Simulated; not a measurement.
# Yb4Mg4Pd4, PBE: a self-consistent calculation at fixed positions

Program: an electronic-structure code (development build), plane waves with its own PAW datasets. The cell is a slab in vacuum. It was generated, and needn't be a real material.

## Input

Lengths are in Å, energies in eV and positions fractional. Keys for the starting density, mixing and convergence are left out.

```yaml
crystal:
  lattice:
    - [4.150486, 0.0, 0.0]
    - [0.020904, 8.504076, 0.0]
    - [0.0, 0.0, 18.169753]
  atoms:
    - { symbol: Yb, position: [0.263501, 0.673653, 0.357255] }
    - { symbol: Yb, position: [0.804664, 0.186241, 0.146703] }
    - { symbol: Yb, position: [0.296554, 0.773493, 0.185778] }
    - { symbol: Yb, position: [0.824291, 0.314821, 0.347321] }
    - { symbol: Mg, position: [0.275787, 0.090585, 0.026376] }
    - { symbol: Mg, position: [0.71205, 0.609306, 0.093434] }
    - { symbol: Mg, position: [0.291494, 0.396299, 0.222676] }
    - { symbol: Mg, position: [0.799841, 0.946039, 0.308641] }
    - { symbol: Pd, position: [0.221946, 0.385113, 0.078654] }
    - { symbol: Pd, position: [0.773774, 0.878477, 0.048279] }
    - { symbol: Pd, position: [0.220983, 0.156026, 0.269085] }
    - { symbol: Pd, position: [0.823849, 0.607516, 0.237113] }
kpoints:
  mp_grid: { grid: [4, 2, 1], shift: [0.5, 0.0, 0.0] }
magnetization:
  spin_polarized: false
scf:
  occupations: { method: fermi_dirac }
  lower_state_search: "off"
hamiltonian:
  pseudopotentials: { kind: paw }
  xc: pbe
basis:
  ecutwfc: 420
```

## Result

- Free energy: -90767.3881 eV per cell, -7563.9490 eV per atom (its zero depends on the PAW datasets)
- Energy extrapolated to zero smearing: -90767.1451 eV per cell
- Valence electrons: 208
- k-points at the start of the run: 4
- Spin: not polarised

Electrons near each atom are the smooth valence density's integral over a sphere (radii in Å: Yb 1.40, Mg 1.40, Pd 1.40). The spheres may overlap, only waves up to 11 Å⁻¹ are summed, and the values aren't ionic charges.

| Atom | Electrons |
|---|---|
| Yb 1 | 22.04 |
| Yb 2 | 22.09 |
| Yb 3 | 22.16 |
| Yb 4 | 22.11 |
| Mg 5 | 8.90 |
| Mg 6 | 9.11 |
| Mg 7 | 9.48 |
| Mg 8 | 8.95 |
| Pd 9 | 17.27 |
| Pd 10 | 17.20 |
| Pd 11 | 17.49 |
| Pd 12 | 17.45 |

Long-wave Fourier components of the smooth valence density, as the integral over the cell of the density times exp(-iG·r), in electrons:

| h k l | d, Å | Re | Im |
|---|---|---|---|
| 0 0 1 | 18.170 | 43.3 | -154 |
| 0 0 2 | 9.085 | -48.2 | -26.3 |
| 0 1 0 | 8.504 | -9.52 | -3.79 |
| 0 1 1 | 7.702 | 10.7 | 10.7 |
| 0 1 -1 | 7.702 | 16.4 | -15.8 |
| 0 1 2 | 6.208 | 10.6 | -8.29 |
| 0 1 -2 | 6.208 | 13.9 | 8.49 |
| 0 0 3 | 6.057 | 22.9 | -14.3 |
| 0 1 3 | 4.933 | -0.56 | -0.35 |
| 0 1 -3 | 4.933 | 7.03 | -8.29 |
| 0 0 4 | 4.542 | -16.5 | -35.1 |
| 0 2 0 | 4.252 | -42.8 | -11.0 |
| 1 0 0 | 4.151 | 18.8 | -3.73 |
| 0 2 1 | 4.140 | -11.2 | 46.8 |

This state isn't known to be the ground state.
